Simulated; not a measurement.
# Ga2O6La2, a composed functional: a self-consistent calculation at fixed positions

Program: an electronic-structure code (development build), plane waves with its own PAW datasets. The cell is disordered. It was generated, and needn't be a real material.

## Input

Lengths are in Å, energies in eV and positions fractional. Keys for the starting density, mixing and convergence are left out.

```yaml
crystal:
  lattice:
    - [5.570332, 0.066302, -1.028827]
    - [0.164688, 5.938509, -0.462938]
    - [0.141408, -0.725791, 4.03208]
  atoms:
    - { symbol: Ga, position: [0.67158, 0.268454, 0.194615] }
    - { symbol: Ga, position: [0.024274, 0.051424, 0.850069] }
    - { symbol: O, position: [0.698545, 0.923854, 0.983117] }
    - { symbol: O, position: [0.931002, 0.010736, 0.291237] }
    - { symbol: O, position: [0.010537, 0.776367, 0.444226] }
    - { symbol: O, position: [0.434751, 0.434702, 0.90832] }
    - { symbol: O, position: [0.384304, 0.069458, 0.972879] }
    - { symbol: O, position: [0.171022, 0.363244, 0.359808] }
    - { symbol: La, position: [0.916808, 0.531509, 0.837692] }
    - { symbol: La, position: [0.452306, 0.807372, 0.390729] }
kpoints:
  mp_grid: { grid: [3, 3, 5], shift: [0.5, 0.0, 0.5] }
magnetization:
  spin_polarized: false
scf:
  occupations: { method: fermi_dirac, width: 0.0193 }
  lower_state_search: "off"
hamiltonian:
  pseudopotentials: { kind: paw }
  xc: { exchange: { rpbe: 0.16, b88: 0.84 }, correlation: vwn5 }
basis:
  ecutwfc: 420
```

## Result

- Free energy: -23781.9236 eV per cell, -2378.1924 eV per atom (its zero depends on the PAW datasets)
- Energy extrapolated to zero smearing: -23781.9226 eV per cell
- Valence electrons: 84
- k-points at the start of the run: 23
- Spin: not polarised

Electrons near each atom are the smooth valence density's integral over a sphere (radii in Å: Ga 1.40, O 0.95, La 1.40). The spheres may overlap, only waves up to 11 Å⁻¹ are summed, and the values aren't ionic charges.

| Atom | Electrons |
|---|---|
| Ga 1 | 12.46 |
| Ga 2 | 12.43 |
| O 3 | 5.74 |
| O 4 | 5.65 |
| O 5 | 5.68 |
| O 6 | 5.56 |
| O 7 | 5.68 |
| O 8 | 5.48 |
| La 9 | 8.31 |
| La 10 | 8.19 |

Long-wave Fourier components of the smooth valence density, as the integral over the cell of the density times exp(-iG·r), in electrons:

| h k l | d, Å | Re | Im |
|---|---|---|---|
| 0 1 0 | 5.766 | 11.9 | -7.46 |
| 1 0 0 | 5.603 | 7.29 | 6.18 |
| 1 1 0 | 4.052 | 8.39 | 4.72 |
| 1 -1 0 | 3.985 | 4.26 | -0.79 |
| 0 0 1 | 3.929 | 13.1 | -6.37 |
| 0 1 -1 | 3.700 | 10.8 | -11.5 |
| 1 0 -1 | 3.449 | -11.8 | -1.17 |
| 1 1 -1 | 3.309 | -5.47 | 6.23 |
| 1 0 1 | 3.026 | -0.49 | 12.8 |
| 0 1 1 | 2.928 | 1.40 | -9.61 |
| 1 -1 1 | 2.905 | 5.32 | 7.11 |
| 0 2 0 | 2.883 | 6.87 | 6.42 |
| 2 0 0 | 2.801 | 12.9 | -0.67 |
| 1 -1 -1 | 2.701 | 1.76 | -12.7 |

This state isn't known to be the ground state.
